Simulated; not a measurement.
# In2HNa6, r2SCAN: a self-consistent calculation at fixed positions

Program: an electronic-structure code (development build), plane waves with its own PAW datasets. The cell is a known structure type with other elements put in, at an estimated volume. It was generated, and needn't be a real material.

## Input

Lengths are in Å, energies in eV and positions fractional. Keys for the starting density, mixing and convergence are left out.

```yaml
crystal:
  lattice:
    - [0.0, 5.466853, 0.0]
    - [5.032566, -2.733427, 0.0]
    - [1.30627, 0.0, -9.212886]
  atoms:
    - { symbol: In, position: [0.14474, 0.28948, 0.75097] }
    - { symbol: In, position: [0.85526, 0.71052, 0.24903] }
    - { symbol: H, position: [0.0, 0.0, 0.0] }
    - { symbol: Na, position: [0.4703, 0.9406, 0.7247] }
    - { symbol: Na, position: [0.5297, 0.0594, 0.2753] }
    - { symbol: Na, position: [0.2926, 0.5852, 0.0705] }
    - { symbol: Na, position: [0.7074, 0.4148, 0.9295] }
    - { symbol: Na, position: [0.1736, 0.3472, 0.4092] }
    - { symbol: Na, position: [0.8264, 0.6528, 0.5908] }
kpoints:
  mp_grid: { grid: [4, 4, 2], shift: [0.0, 0.0, 0.5] }
magnetization:
  spin_polarized: false
scf:
  occupations: { method: fermi_dirac }
  lower_state_search: "off"
hamiltonian:
  pseudopotentials: { kind: paw }
  xc: r2scan
basis:
  ecutwfc: 500
```

## Result

- Free energy: -20170.9575 eV per cell, -2241.2175 eV per atom (its zero depends on the PAW datasets)
- Energy extrapolated to zero smearing: -20170.9034 eV per cell
- Valence electrons: 81
- k-points at the start of the run: 10
- Spin: not polarised

Electrons near each atom are the smooth valence density's integral over a sphere (radii in Å: In 1.40, H 0.66, Na 1.40). The spheres may overlap, only waves up to 11 Å⁻¹ are summed, and the values aren't ionic charges.

| Atom | Electrons |
|---|---|
| In 1 | 11.38 |
| In 2 | 11.38 |
| H 3 | 0.52 |
| Na 4 | 8.25 |
| Na 5 | 8.25 |
| Na 6 | 8.24 |
| Na 7 | 8.24 |
| Na 8 | 8.24 |
| Na 9 | 8.24 |

Long-wave Fourier components of the smooth valence density, as its integral over the cell times exp(-iG·r), in electrons:

| h k l | d, Å | Re | Im |
|---|---|---|---|
| 0 0 1 | 9.213 | -0.54 | 0.00 |
| 0 1 0 | 4.983 | -12.1 | 0.00 |
| 1 0 0 | 4.793 | 1.54 | 0.00 |
| 1 -1 0 | 4.793 | 1.54 | 0.00 |
| 0 1 1 | 4.665 | 4.84 | 0.00 |
| 0 0 2 | 4.606 | -18.0 | 0.00 |
| 1 0 1 | 4.375 | -1.30 | 0.00 |
| 1 -1 -1 | 4.375 | -1.30 | 0.00 |
| 0 1 -1 | 4.146 | -15.8 | 0.00 |
| 1 -1 1 | 4.139 | -10.6 | 0.00 |
| 1 0 -1 | 4.139 | -10.6 | 0.00 |
| 0 1 2 | 3.647 | -0.61 | 0.00 |
| 1 0 2 | 3.439 | 4.20 | 0.00 |
| 1 -1 -2 | 3.439 | 4.20 | 0.00 |

This state isn't known to be the ground state.
